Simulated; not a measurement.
# PtK2Cl6, r2SCAN: a self-consistent calculation at fixed positions

Program: an electronic-structure code (development build), plane waves with its own PAW datasets. The cell is strained, with displaced atoms. It was generated, and needn't be a real material.

## Input

Lengths are in Å, energies in eV and positions fractional. Keys for the starting density, mixing and convergence are left out.

```yaml
crystal:
  lattice:
    - [-0.242484, 5.076302, 4.900347]
    - [4.754572, 0.077336, 4.580527]
    - [4.929535, 4.931445, -0.097627]
  atoms:
    - { symbol: Pt, position: [0.993018, 0.006618, 0.995371] }
    - { symbol: K, position: [0.242285, 0.244324, 0.263181] }
    - { symbol: K, position: [0.750586, 0.739182, 0.754409] }
    - { symbol: Cl, position: [0.759113, 0.243067, 0.234516] }
    - { symbol: Cl, position: [0.238498, 0.759347, 0.247479] }
    - { symbol: Cl, position: [0.235822, 0.766985, 0.761659] }
    - { symbol: Cl, position: [0.755929, 0.243924, 0.775494] }
    - { symbol: Cl, position: [0.231736, 0.233102, 0.768727] }
    - { symbol: Cl, position: [0.766632, 0.762898, 0.243349] }
kpoints:
  mp_grid: { grid: [3, 4, 3], shift: [0.0, 0.5, 0.0] }
magnetization:
  spin_polarized: false
scf:
  occupations: { method: gaussian, width: 0.0149 }
  lower_state_search: "off"
hamiltonian:
  pseudopotentials: { kind: paw }
  xc: r2scan
basis:
  ecutwfc: 500
```

## Result

- Free energy: -22135.5957 eV per cell, -2459.5106 eV per atom (its zero depends on the PAW datasets)
- Energy extrapolated to zero smearing: -22135.5957 eV per cell
- Valence electrons: 78
- k-points at the start of the run: 18
- Spin: not polarised

Electrons near each atom are the smooth valence density's integral over a sphere (radii in Å: Pt 1.40, K 1.40, Cl 1.28). The spheres may overlap, only waves up to 11 Å⁻¹ are summed, and the values aren't ionic charges.

| Atom | Electrons |
|---|---|
| Pt 1 | 17.22 |
| K 2 | 7.79 |
| K 3 | 7.79 |
| Cl 4 | 6.22 |
| Cl 5 | 6.18 |
| Cl 6 | 6.23 |
| Cl 7 | 6.27 |
| Cl 8 | 6.32 |
| Cl 9 | 6.31 |

Long-wave Fourier components of the smooth valence density, as the integral over the cell of the density times exp(-iG·r), in electrons:

| h k l | d, Å | Re | Im |
|---|---|---|---|
| 1 0 0 | 5.936 | 18.6 | 0.68 |
| 0 0 1 | 5.707 | 17.8 | 0.32 |
| 1 1 1 | 5.555 | 18.9 | 0.33 |
| 0 1 0 | 5.434 | 17.3 | -0.62 |
| 1 0 1 | 4.961 | 11.7 | 2.07 |
| 0 1 1 | 4.949 | 11.7 | -1.10 |
| 1 1 0 | 4.773 | 11.6 | -1.26 |
| 1 0 -1 | 3.591 | 15.2 | 1.44 |
| 1 -1 0 | 3.523 | 15.0 | 0.01 |
| 2 1 1 | 3.519 | 15.2 | 2.03 |
| 1 1 2 | 3.485 | 15.1 | 0.92 |
| 0 1 -1 | 3.365 | 14.6 | -0.91 |
| 1 2 1 | 3.298 | 14.6 | 0.41 |
| 1 -1 -1 | 3.072 | 9.35 | 0.59 |

This state isn't known to be the ground state.
